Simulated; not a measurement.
# Pt7Sb4Sm3, a composed functional: a self-consistent calculation at fixed positions

Program: an electronic-structure code (development build), plane waves with its own PAW datasets. The cell is strained, with displaced atoms. It was generated, and needn't be a real material.

## Input

Lengths are in Å, energies in eV and positions fractional. Keys for the starting density, mixing and convergence are left out.

```yaml
crystal:
  lattice:
    - [0.001379, 4.392369, -0.003186]
    - [8.433374, -2.193537, 0.00398]
    - [-1.789623, 2.201625, -8.285698]
  atoms:
    - { symbol: Pt, position: [0.025767, 0.686723, 0.630617] }
    - { symbol: Pt, position: [0.084846, 0.246131, 0.271983] }
    - { symbol: Sb, position: [0.198484, 0.344044, 0.936323] }
    - { symbol: Sb, position: [0.773374, 0.667489, 0.046341] }
    - { symbol: Pt, position: [0.378485, 0.608075, 0.873421] }
    - { symbol: Pt, position: [0.627964, 0.361567, 0.138742] }
    - { symbol: Sm, position: [0.137951, 0.675576, 0.305492] }
    - { symbol: Sm, position: [0.807279, 0.347491, 0.671215] }
    - { symbol: Pt, position: [0.486636, 0.505148, 0.473245] }
    - { symbol: Sm, position: [0.499188, 0.009004, 0.005487] }
    - { symbol: Sb, position: [0.380584, 0.12647, 0.438819] }
    - { symbol: Sb, position: [0.654089, 0.862609, 0.60055] }
    - { symbol: Pt, position: [0.21836, 0.077516, 0.722449] }
    - { symbol: Pt, position: [0.807967, 0.899065, 0.271346] }
kpoints:
  mp_grid: { grid: [4, 3, 2], shift: [0.0, 0.5, 0.5] }
magnetization:
  spin_polarized: false
scf:
  occupations: { method: fermi_dirac }
  lower_state_search: "off"
hamiltonian:
  pseudopotentials: { kind: paw }
  xc: { exchange: slater, correlation: lyp }
basis:
  ecutwfc: 420
```

## Result

- Free energy: -133977.0023 eV per cell, -9569.7859 eV per atom (its zero depends on the PAW datasets)
- Energy extrapolated to zero smearing: -133975.7275 eV per cell
- Valence electrons: 234
- k-points at the start of the run: 12
- Spin: not polarised

Electrons near each atom are the smooth valence density's integral over a sphere (radii in Å: Pt 1.40, Sb 1.40, Sm 1.40). The spheres may overlap, only waves up to 11 Å⁻¹ are summed, and the values aren't ionic charges.

| Atom | Electrons |
|---|---|
| Pt 1 | 16.99 |
| Pt 2 | 16.93 |
| Sb 3 | 13.42 |
| Sb 4 | 13.45 |
| Pt 5 | 17.15 |
| Pt 6 | 17.05 |
| Sm 7 | 13.79 |
| Sm 8 | 13.71 |
| Pt 9 | 16.83 |
| Sm 10 | 13.58 |
| Sb 11 | 13.19 |
| Sb 12 | 13.17 |
| Pt 13 | 17.07 |
| Pt 14 | 17.07 |

Long-wave Fourier components of the smooth valence density, as its integral over the cell times exp(-iG·r), in electrons:

| h k l | d, Å | Re | Im |
|---|---|---|---|
| 0 0 1 | 8.284 | -8.28 | -5.12 |
| 0 1 0 | 8.243 | -14.7 | 0.47 |
| 0 1 -1 | 6.580 | -1.44 | -4.27 |
| 0 1 1 | 5.309 | -15.0 | -9.84 |
| 1 -1 1 | 4.167 | 0.21 | -1.26 |
| 1 0 0 | 4.166 | -9.33 | -6.64 |
| 0 0 2 | 4.142 | -5.37 | -10.1 |
| 0 2 0 | 4.122 | -8.32 | -8.67 |
| 0 1 -2 | 4.062 | -19.9 | 11.4 |
| 1 0 1 | 4.061 | 6.85 | -1.95 |
| 1 -1 0 | 4.057 | 19.1 | -6.17 |
| 0 2 -1 | 4.047 | -14.2 | -7.44 |
| 1 -1 2 | 3.459 | -33.7 | 10.2 |
| 1 0 -1 | 3.455 | -23.5 | 5.80 |

This state isn't known to be the ground state.
